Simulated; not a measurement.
# Tl3Re3Mg3, a composed functional: a self-consistent calculation at fixed positions

Program: an electronic-structure code (development build), plane waves with its own PAW datasets. The cell is a known structure type with other elements put in, at an estimated volume. It was generated, and needn't be a real material.

## Input

Lengths are in Å, energies in eV and positions fractional. Keys for the starting density, mixing and convergence are left out.

```yaml
crystal:
  lattice:
    - [3.47665951, 6.02175029, 0.0]
    - [-3.47665951, 6.02175029, 0.0]
    - [0.0, 0.0, 4.26047137]
  atoms:
    - { symbol: Tl, position: [0.3333, 0.3334, 0.5] }
    - { symbol: Tl, position: [0.6667, 0.6666, 0.5] }
    - { symbol: Re, position: [0.5712, 0.4288, 0.0] }
    - { symbol: Re, position: [0.4288, 0.0, 0.0] }
    - { symbol: Re, position: [0.0, 0.5712, 0.0] }
    - { symbol: Tl, position: [0.0, 0.0, 0.0] }
    - { symbol: Mg, position: [0.2442, 0.7558, 0.5] }
    - { symbol: Mg, position: [0.7558, 0.0, 0.5] }
    - { symbol: Mg, position: [0.0, 0.2442, 0.5] }
kpoints:
  mp_grid: { grid: [3, 3, 4], shift: [0.0, 0.0, 0.5] }
magnetization:
  spin_polarized: false
scf:
  occupations: { method: fermi_dirac, width: 0.0205 }
  lower_state_search: "off"
hamiltonian:
  pseudopotentials: { kind: paw }
  xc: { exchange: r2scan, correlation: pbesol }
basis:
  ecutwfc: 500
```

## Result

- Free energy: -72873.7926 eV per cell, -8097.0881 eV per atom (its zero depends on the PAW datasets)
- Energy extrapolated to zero smearing: -72873.7833 eV per cell
- Valence electrons: 114
- k-points at the start of the run: 8
- Spin: not polarised

Electrons near each atom are the smooth valence density's integral over a sphere (radii in Å: Tl 1.40, Re 1.40, Mg 1.40). The spheres may overlap, only waves up to 11 Å⁻¹ are summed, and the values aren't ionic charges.

| Atom | Electrons |
|---|---|
| Tl 1 | 11.57 |
| Tl 2 | 11.57 |
| Re 3 | 13.23 |
| Re 4 | 13.23 |
| Re 5 | 13.23 |
| Tl 6 | 11.62 |
| Mg 7 | 9.11 |
| Mg 8 | 9.12 |
| Mg 9 | 9.11 |

Long-wave Fourier components of the smooth valence density, as its integral over the cell times exp(-iG·r), in electrons:

| h k l | d, Å | Re | Im |
|---|---|---|---|
| 0 1 0 | 6.022 | -0.71 | 0.00 |
| 1 1 0 | 6.022 | -0.70 | 0.00 |
| 1 0 0 | 6.022 | -0.70 | 0.00 |
| 0 0 1 | 4.261 | -0.63 | 0.00 |
| 0 1 1 | 3.478 | 0.35 | 0.00 |
| 0 1 -1 | 3.478 | 0.35 | 0.00 |
| 1 0 1 | 3.478 | 0.34 | 0.00 |
| 1 0 -1 | 3.478 | 0.34 | 0.00 |
| 1 1 1 | 3.478 | 0.34 | 0.00 |
| 1 1 -1 | 3.478 | 0.34 | 0.00 |
| 1 2 0 | 3.477 | 5.80 | -1.06 |
| 1 -1 0 | 3.477 | 5.80 | -1.06 |
| 2 1 0 | 3.477 | 5.80 | 1.06 |
| 0 2 0 | 3.011 | 11.5 | 0.00 |

This state isn't known to be the ground state.
